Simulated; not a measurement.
# Mn8Ti4, r2SCAN +U: a self-consistent calculation at fixed positions

Program: an electronic-structure code (development build), plane waves with its own PAW datasets. The cell matches entry 1523640 of the Crystallography Open Database, at 0.983 times its volume per atom.

## Input

Lengths are in Å, energies in eV and positions fractional. Keys for the starting density, mixing and convergence are left out.

```yaml
crystal:
  lattice:
    - [2.396615, 4.151056, 0.0]
    - [-2.396615, 4.151056, 0.0]
    - [0.0, 0.0, 7.87104]
  atoms:
    - { symbol: Mn, position: [0.827, 0.827, 0.25] }
    - { symbol: Mn, position: [0.173, 0.654, 0.75] }
    - { symbol: Mn, position: [0.346, 0.827, 0.25] }
    - { symbol: Mn, position: [0.173, 0.173, 0.75] }
    - { symbol: Mn, position: [0.827, 0.346, 0.25] }
    - { symbol: Mn, position: [0.654, 0.173, 0.75] }
    - { symbol: Mn, position: [0.0, 0.0, 0.0] }
    - { symbol: Mn, position: [0.0, 0.0, 0.5] }
    - { symbol: Ti, position: [0.3333, 0.3334, 0.435] }
    - { symbol: Ti, position: [0.6666, 0.6667, 0.935] }
    - { symbol: Ti, position: [0.3333, 0.3334, 0.065] }
    - { symbol: Ti, position: [0.6667, 0.6667, 0.565] }
kpoints:
  mp_grid: { grid: [4, 4, 3], shift: [0.0, 0.0, 0.5] }
magnetization:
  spin_polarized: false
scf:
  occupations: { method: fermi_dirac, width: 0.0186 }
  lower_state_search: "off"
hamiltonian:
  pseudopotentials: { kind: paw }
  xc: r2scan
  hubbard:
    projectors: all-electron-ortho-atomic
    sites:
      - { species: Mn, l: d, u_eff: 1.94 }
      - { species: Ti, l: d, u_eff: 1.11 }
basis:
  ecutwfc: 500
```

## Result

- Free energy: -41226.0686 eV per cell, -3435.5057 eV per atom (its zero depends on the PAW datasets)
- Energy extrapolated to zero smearing: -41226.0632 eV per cell
- Valence electrons: 168
- k-points at the start of the run: 17
- Spin: not polarised

Electrons near each atom are the smooth valence density's integral over a sphere (radii in Å: Mn 1.40, Ti 1.40). The spheres may overlap, only waves up to 11 Å⁻¹ are summed, and the values aren't ionic charges.

| Atom | Electrons |
|---|---|
| Mn 1 | 15.15 |
| Mn 2 | 15.15 |
| Mn 3 | 15.15 |
| Mn 4 | 15.15 |
| Mn 5 | 15.15 |
| Mn 6 | 15.15 |
| Mn 7 | 15.04 |
| Mn 8 | 15.04 |
| Ti 9 | 10.91 |
| Ti 10 | 10.91 |
| Ti 11 | 10.91 |
| Ti 12 | 10.91 |

Eigenvalues of the Hubbard occupation matrices (for one spin):

- Mn 1 3d: 0.53 0.55 0.56 0.66 0.69
- Mn 2 3d: 0.53 0.55 0.56 0.66 0.69
- Mn 3 3d: 0.53 0.55 0.56 0.66 0.69
- Mn 4 3d: 0.53 0.55 0.56 0.66 0.69
- Mn 5 3d: 0.53 0.55 0.56 0.66 0.69
- Mn 6 3d: 0.53 0.55 0.56 0.66 0.69
- Mn 7 3d: 0.53 0.53 0.60 0.67 0.67
- Mn 8 3d: 0.53 0.53 0.60 0.67 0.67
- Ti 9 3d: 0.26 0.26 0.27 0.32 0.32
- Ti 10 3d: 0.26 0.26 0.27 0.32 0.32
- Ti 11 3d: 0.26 0.26 0.27 0.32 0.32
- Ti 12 3d: 0.26 0.26 0.27 0.32 0.32

Long-wave Fourier components of the smooth valence density, as its integral over the cell times exp(-iG·r), in electrons:

| h k l | d, Å | Re | Im |
|---|---|---|---|
| 0 1 0 | 4.151 | 15.4 | 0.01 |
| 1 0 0 | 4.151 | 15.4 | 0.00 |
| 1 1 0 | 4.151 | 15.4 | 0.00 |
| 0 0 2 | 3.936 | -24.1 | 0.00 |
| 0 1 1 | 3.672 | 10.5 | 0.00 |
| 0 1 -1 | 3.672 | -10.5 | 0.00 |
| 1 0 1 | 3.672 | 10.5 | 0.00 |
| 1 0 -1 | 3.672 | -10.5 | 0.00 |
| 1 1 1 | 3.672 | -10.5 | 0.00 |
| 1 1 -1 | 3.672 | 10.5 | 0.00 |
| 0 1 2 | 2.856 | 3.43 | 0.00 |
| 0 1 -2 | 2.856 | 3.43 | 0.00 |
| 1 0 2 | 2.856 | 3.43 | 0.00 |
| 1 0 -2 | 2.856 | 3.43 | 0.00 |

This state isn't known to be the ground state.
